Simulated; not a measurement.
# LuBi2O4Br, a composed functional: a self-consistent calculation at fixed positions

Program: an electronic-structure code (development build), plane waves with its own PAW datasets. The cell matches entry 1526531 of the Crystallography Open Database, at 1.038 times its volume per atom.

## Input

Lengths are in Å, energies in eV and positions fractional. Keys for the starting density, mixing and convergence are left out.

```yaml
crystal:
  lattice:
    - [3.889291, 0.0, 0.0]
    - [0.0, 3.889291, 0.0]
    - [0.0, 0.0, 9.235142]
  atoms:
    - { symbol: Lu, position: [0.0, 0.0, 0.0] }
    - { symbol: Bi, position: [0.5, 0.5, 0.7293] }
    - { symbol: Bi, position: [0.5, 0.5, 0.2707] }
    - { symbol: O, position: [0.5, 0.0, 0.854] }
    - { symbol: O, position: [0.0, 0.5, 0.854] }
    - { symbol: O, position: [0.5, 0.0, 0.146] }
    - { symbol: O, position: [0.0, 0.5, 0.146] }
    - { symbol: Br, position: [0.0, 0.0, 0.5] }
kpoints:
  mp_grid: { grid: [3, 3, 1], shift: [0, 0, 0] }
magnetization:
  spin_polarized: false
scf:
  occupations: { method: fermi_dirac, width: 0.0104 }
hamiltonian:
  pseudopotentials: { kind: paw }
  xc:
    exchange: pbe
    correlation: pbe
    exx: { coeff: 0.109, omega: 0.294 }
basis:
  ecutwfc: 420
```

## Result

The hybrid ran on the mesh above. Its free energy and density were then corrected to a 5×5×2 mesh, by adding the change that a PBE run showed between the two meshes.

- Free energy: -44587.4916 eV per cell, -5573.4365 eV per atom (its zero depends on the PAW datasets)
- Valence electrons: 86
- k-points at the start of the run: 3
- Spin: not polarised

Electrons near each atom are the smooth valence density's integral over a sphere (radii in Å: Lu 1.40, Bi 1.40, O 0.95, Br 1.40). The spheres may overlap, only waves up to 11 Å⁻¹ are summed, and the values aren't ionic charges.

| Atom | Electrons |
|---|---|
| Lu 1 | 22.87 |
| Bi 2 | 12.69 |
| Bi 3 | 12.69 |
| O 4 | 5.70 |
| O 5 | 5.70 |
| O 6 | 5.70 |
| O 7 | 5.70 |
| Br 8 | 6.08 |

Long-wave Fourier components of the smooth valence density, as its integral over the cell times exp(-iG·r), in electrons:

| h k l | d, Å | Re | Im |
|---|---|---|---|
| 0 0 1 | 9.235 | 28.0 | 0.00 |
| 0 0 2 | 4.618 | -1.11 | 0.00 |
| 0 1 0 | 3.889 | 4.19 | 0.00 |
| 1 0 0 | 3.889 | 4.19 | 0.00 |
| 0 1 1 | 3.584 | 17.5 | 0.00 |
| 0 1 -1 | 3.584 | 17.5 | 0.00 |
| 1 0 1 | 3.584 | 17.5 | 0.00 |
| 1 0 -1 | 3.584 | 17.5 | 0.00 |
| 0 0 3 | 3.078 | 3.53 | 0.00 |
| 0 1 2 | 2.975 | 35.0 | 0.00 |
| 0 1 -2 | 2.975 | 35.0 | 0.00 |
| 1 0 2 | 2.975 | 35.0 | 0.00 |
| 1 0 -2 | 2.975 | 35.0 | 0.00 |
| 1 1 0 | 2.750 | 15.8 | 0.00 |

This state isn't known to be the ground state.
